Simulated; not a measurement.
# CaS, a composed functional: a self-consistent calculation at fixed positions

Program: an electronic-structure code (development build), plane waves with its own PAW datasets. The cell is a known structure type with other elements put in, then strained and with its atoms displaced. It was generated, and needn't be a real material.

## Input

Lengths are in Å, energies in eV and positions fractional. Keys for the starting density, mixing and convergence are left out.

```yaml
crystal:
  lattice:
    - [0.000581, 2.914759, 2.913874]
    - [2.913631, 0.000893, 2.913563]
    - [2.91254, 2.913355, 0.001985]
  atoms:
    - { symbol: Ca, position: [0.961505, 0.99343, 0.008961] }
    - { symbol: S, position: [0.488557, 0.525771, 0.534556] }
kpoints:
  mp_grid: { grid: [5, 5, 5], shift: [0.0, 0.0, 0.0] }
magnetization:
  spin_polarized: false
scf:
  occupations: { method: fermi_dirac, width: 0.1177 }
  lower_state_search: "off"
hamiltonian:
  pseudopotentials: { kind: paw }
  xc:
    exchange: { pbe: { weight: 1.0, kappa: 1.211, mu: 0.1536 } }
    correlation: pbe
basis:
  ecutwfc: 420
```

## Result

- Free energy: -2694.6686 eV per cell, -1347.3343 eV per atom (its zero depends on the PAW datasets)
- Energy extrapolated to zero smearing: -2694.6686 eV per cell
- Valence electrons: 16
- k-points at the start of the run: 63
- Spin: not polarised

Electrons near each atom are the smooth valence density's integral over a sphere (radii in Å: Ca 1.40, S 1.32). The spheres may overlap, only waves up to 11 Å⁻¹ are summed, and the values aren't ionic charges.

| Atom | Electrons |
|---|---|
| Ca 1 | 8.42 |
| S 2 | 5.35 |

Long-wave Fourier components of the smooth valence density, as its integral over the cell times exp(-iG·r), in electrons:

| h k l | d, Å | Re | Im |
|---|---|---|---|
| 1 1 1 | 3.365 | 2.89 | 2.39 |
| 1 0 0 | 3.364 | 2.72 | 1.25 |
| 0 1 0 | 3.364 | 2.93 | 0.79 |
| 0 0 1 | 3.362 | 2.96 | 0.36 |
| 1 0 1 | 2.914 | 7.89 | 0.63 |
| 0 1 1 | 2.913 | 7.83 | -1.04 |
| 1 1 0 | 2.913 | 7.78 | 1.29 |
| 2 1 1 | 2.061 | 4.19 | 1.48 |
| 1 2 1 | 2.060 | 4.39 | 0.59 |
| 1 -1 0 | 2.060 | 4.51 | 0.95 |
| 1 1 2 | 2.060 | 4.44 | 0.19 |
| 0 1 -1 | 2.059 | 4.59 | 0.41 |
| 1 0 -1 | 2.059 | 4.40 | 1.35 |
| 2 1 2 | 1.757 | 2.40 | 1.30 |

This state isn't known to be the ground state.
